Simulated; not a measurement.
# I2N2Gd2, PBE: a self-consistent calculation at fixed positions

Program: an electronic-structure code (development build), plane waves with its own PAW datasets. The cell is a known structure type with other elements put in, then strained and with its atoms displaced. It was generated, and needn't be a real material.

## Input

Lengths are in Å, energies in eV and positions fractional. Keys for the starting density, mixing and convergence are left out.

```yaml
crystal:
  lattice:
    - [4.163874, -0.037658, -0.00814]
    - [-0.037658, 4.192498, 0.018194]
    - [-0.018781, 0.041978, 9.578873]
  atoms:
    - { symbol: I, position: [0.001226, 0.496727, 0.669639] }
    - { symbol: I, position: [0.484508, 0.990273, 0.328458] }
    - { symbol: "N", position: [0.002955, 0.002298, 0.996778] }
    - { symbol: "N", position: [0.494678, 0.512166, 0.998422] }
    - { symbol: Gd, position: [0.001485, 0.499525, 0.120251] }
    - { symbol: Gd, position: [0.521769, 0.004061, 0.881874] }
kpoints:
  mp_grid: { grid: [4, 4, 2], shift: [0.5, 0.0, 0.5] }
magnetization:
  spin_polarized: false
scf:
  occupations: { method: fermi_dirac }
  lower_state_search: "off"
hamiltonian:
  pseudopotentials: { kind: paw }
  xc: pbe
basis:
  ecutwfc: 420
```

## Result

- Free energy: -34450.3863 eV per cell, -5741.7310 eV per atom (its zero depends on the PAW datasets)
- Energy extrapolated to zero smearing: -34449.6786 eV per cell
- Valence electrons: 80
- k-points at the start of the run: 16
- Spin: not polarised

Electrons near each atom are the smooth valence density's integral over a sphere (radii in Å: I 1.40, N 1.02, Gd 1.40). The spheres may overlap, only waves up to 11 Å⁻¹ are summed, and the values aren't ionic charges.

| Atom | Electrons |
|---|---|
| I 1 | 15.04 |
| I 2 | 15.05 |
| N 3 | 4.65 |
| N 4 | 4.65 |
| Gd 5 | 15.80 |
| Gd 6 | 15.84 |

Long-wave Fourier components of the smooth valence density, as its integral over the cell times exp(-iG·r), in electrons:

| h k l | d, Å | Re | Im |
|---|---|---|---|
| 0 0 1 | 9.579 | 19.0 | -0.10 |
| 0 0 2 | 4.789 | -3.71 | 0.06 |
| 0 1 0 | 4.192 | -0.01 | 0.41 |
| 1 0 0 | 4.163 | 0.18 | 0.12 |
| 0 1 1 | 3.853 | 1.33 | -4.60 |
| 0 1 -1 | 3.828 | -0.81 | 4.11 |
| 1 0 -1 | 3.824 | 2.01 | -2.90 |
| 1 0 1 | 3.813 | -2.37 | 6.03 |
| 0 0 3 | 3.193 | 14.6 | 0.99 |
| 0 1 2 | 3.168 | -0.38 | 39.6 |
| 1 0 -2 | 3.148 | 0.70 | 39.8 |
| 0 1 -2 | 3.141 | 0.57 | -39.4 |
| 1 0 2 | 3.136 | -0.89 | -38.5 |
| 1 -1 0 | 2.981 | -34.0 | 1.58 |

This state isn't known to be the ground state.
